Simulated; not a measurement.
# Ni3HgSm2P4, PBE: a self-consistent calculation at fixed positions

Program: an electronic-structure code (development build), plane waves with its own PAW datasets. The cell is a crystal's, with a point defect. It was generated, and needn't be a real material.

## Input

Lengths are in Å, energies in eV and positions fractional. Keys for the starting density, mixing and convergence are left out.

```yaml
crystal:
  lattice:
    - [-2.046371, 1.869548, 4.585839]
    - [3.931788, -0.076054, -0.035385]
    - [1.894263, 6.199471, -4.89548]
  atoms:
    - { symbol: Ni, position: [0.129737, 0.28306, 0.630259] }
    - { symbol: Hg, position: [0.6164, 0.24907, 0.125611] }
    - { symbol: Ni, position: [0.364753, 0.743141, 0.875107] }
    - { symbol: Ni, position: [0.862296, 0.787675, 0.375181] }
    - { symbol: Sm, position: [0.010936, 0.001172, 0.01152] }
    - { symbol: Sm, position: [0.483354, 0.979812, 0.517735] }
    - { symbol: P, position: [0.067817, 0.378473, 0.318526] }
    - { symbol: P, position: [0.562327, 0.426178, 0.791212] }
    - { symbol: P, position: [0.45545, 0.600574, 0.181948] }
    - { symbol: P, position: [0.935124, 0.635156, 0.681891] }
kpoints:
  mp_grid: { grid: [4, 5, 3], shift: [0.5, 0.5, 0.5] }
magnetization:
  spin_polarized: false
scf:
  occupations: { method: fermi_dirac }
  lower_state_search: "off"
hamiltonian:
  pseudopotentials: { kind: paw }
  xc: pbe
basis:
  ecutwfc: 420
```

## Result

- Free energy: -50839.7043 eV per cell, -5083.9704 eV per atom (its zero depends on the PAW datasets)
- Energy extrapolated to zero smearing: -50838.9551 eV per cell
- Valence electrons: 126
- k-points at the start of the run: 30
- Spin: not polarised

Electrons near each atom are the smooth valence density's integral over a sphere (radii in Å: Ni 1.38, Hg 1.40, Sm 1.40, P 1.39). The spheres may overlap, only waves up to 11 Å⁻¹ are summed, and the values aren't ionic charges.

| Atom | Electrons |
|---|---|
| Ni 1 | 18.21 |
| Hg 2 | 19.44 |
| Ni 3 | 18.12 |
| Ni 4 | 18.23 |
| Sm 5 | 13.90 |
| Sm 6 | 13.89 |
| P 7 | 5.08 |
| P 8 | 5.13 |
| P 9 | 5.68 |
| P 10 | 5.08 |

Long-wave Fourier components of the smooth valence density, as its integral over the cell times exp(-iG·r), in electrons:

| h k l | d, Å | Re | Im |
|---|---|---|---|
| 0 0 1 | 7.602 | 0.56 | 0.30 |
| 1 0 0 | 4.724 | -1.46 | -2.45 |
| 1 0 -1 | 4.634 | -40.0 | -0.66 |
| 0 0 2 | 3.801 | 12.3 | -4.17 |
| 1 -1 -1 | 3.644 | 13.3 | 1.19 |
| 0 1 0 | 3.591 | 12.5 | 2.21 |
| 1 0 1 | 3.588 | 15.8 | -2.15 |
| 1 -1 0 | 3.510 | 2.88 | 4.85 |
| 1 0 -2 | 3.473 | 1.43 | -2.98 |
| 0 1 1 | 3.386 | -1.19 | -5.60 |
| 0 1 -1 | 3.124 | -0.37 | 4.19 |
| 1 -1 -2 | 3.100 | 0.99 | -4.11 |
| 1 -1 1 | 2.868 | -28.6 | -8.73 |
| 0 1 2 | 2.757 | -28.6 | 4.29 |

This state isn't known to be the ground state.
